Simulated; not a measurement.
# Si4Hf2, a composed functional: a self-consistent calculation at fixed positions

Program: an electronic-structure code (development build), plane waves with its own PAW datasets. The cell matches entry 1538646 of the Crystallography Open Database, at 1.044 times its volume per atom.

## Input

Lengths are in Å, energies in eV and positions fractional. Keys for the starting density, mixing and convergence are left out.

```yaml
crystal:
  lattice:
    - [3.725126, 0.0, 0.0]
    - [1.862563, -7.390399, 0.0]
    - [0.0, 0.0, -3.693678]
  atoms:
    - { symbol: Si, position: [0.441, 0.118, 0.75] }
    - { symbol: Si, position: [0.559, 0.882, 0.25] }
    - { symbol: Hf, position: [0.106, 0.788, 0.75] }
    - { symbol: Hf, position: [0.894, 0.212, 0.25] }
    - { symbol: Si, position: [0.75, 0.5, 0.75] }
    - { symbol: Si, position: [0.25, 0.5, 0.25] }
kpoints:
  mp_grid: { grid: [3, 2, 3], shift: [0, 0, 0] }
magnetization:
  spin_polarized: false
scf:
  occupations: { method: fermi_dirac }
hamiltonian:
  pseudopotentials: { kind: paw }
  xc:
    exchange: pbe
    correlation: pbe
    exx: { coeff: 0.444, omega: 0.224 }
basis:
  ecutwfc: 420
```

## Result

The hybrid ran on the mesh above. Its free energy and density were then corrected to a 5×3×5 mesh, by adding the change that a PBE run showed between the two meshes.

- Free energy: -33994.0773 eV per cell, -5665.6795 eV per atom (its zero depends on the PAW datasets)
- Valence electrons: 68
- k-points at the start of the run: 8
- Spin: not polarised

Electrons near each atom are the smooth valence density's integral over a sphere (radii in Å: Si 1.40, Hf 1.40). The spheres may overlap, only waves up to 11 Å⁻¹ are summed, and the values aren't ionic charges.

| Atom | Electrons |
|---|---|
| Si 1 | 3.55 |
| Si 2 | 3.55 |
| Hf 3 | 24.05 |
| Hf 4 | 24.05 |
| Si 5 | 3.43 |
| Si 6 | 3.43 |

Long-wave Fourier components of the smooth valence density, as its integral over the cell times exp(-iG·r), in electrons:

| h k l | d, Å | Re | Im |
|---|---|---|---|
| 0 1 0 | 7.390 | 9.62 | 0.00 |
| 0 2 0 | 3.695 | -31.1 | 0.00 |
| 1 0 0 | 3.612 | 27.4 | 0.00 |
| 1 1 0 | 3.612 | 27.4 | 0.00 |
| 0 1 1 | 3.304 | -33.9 | 0.00 |
| 0 1 -1 | 3.304 | 33.9 | 0.00 |
| 1 2 0 | 2.971 | -15.2 | 0.00 |
| 1 -1 0 | 2.971 | -15.2 | 0.00 |
| 0 2 1 | 2.612 | -13.0 | 0.00 |
| 0 2 -1 | 2.612 | 13.0 | 0.00 |
| 1 0 1 | 2.583 | 18.4 | 0.00 |
| 1 0 -1 | 2.583 | -18.4 | 0.00 |
| 1 1 1 | 2.583 | -18.4 | 0.00 |
| 1 1 -1 | 2.583 | 18.4 | 0.00 |

This state isn't known to be the ground state.
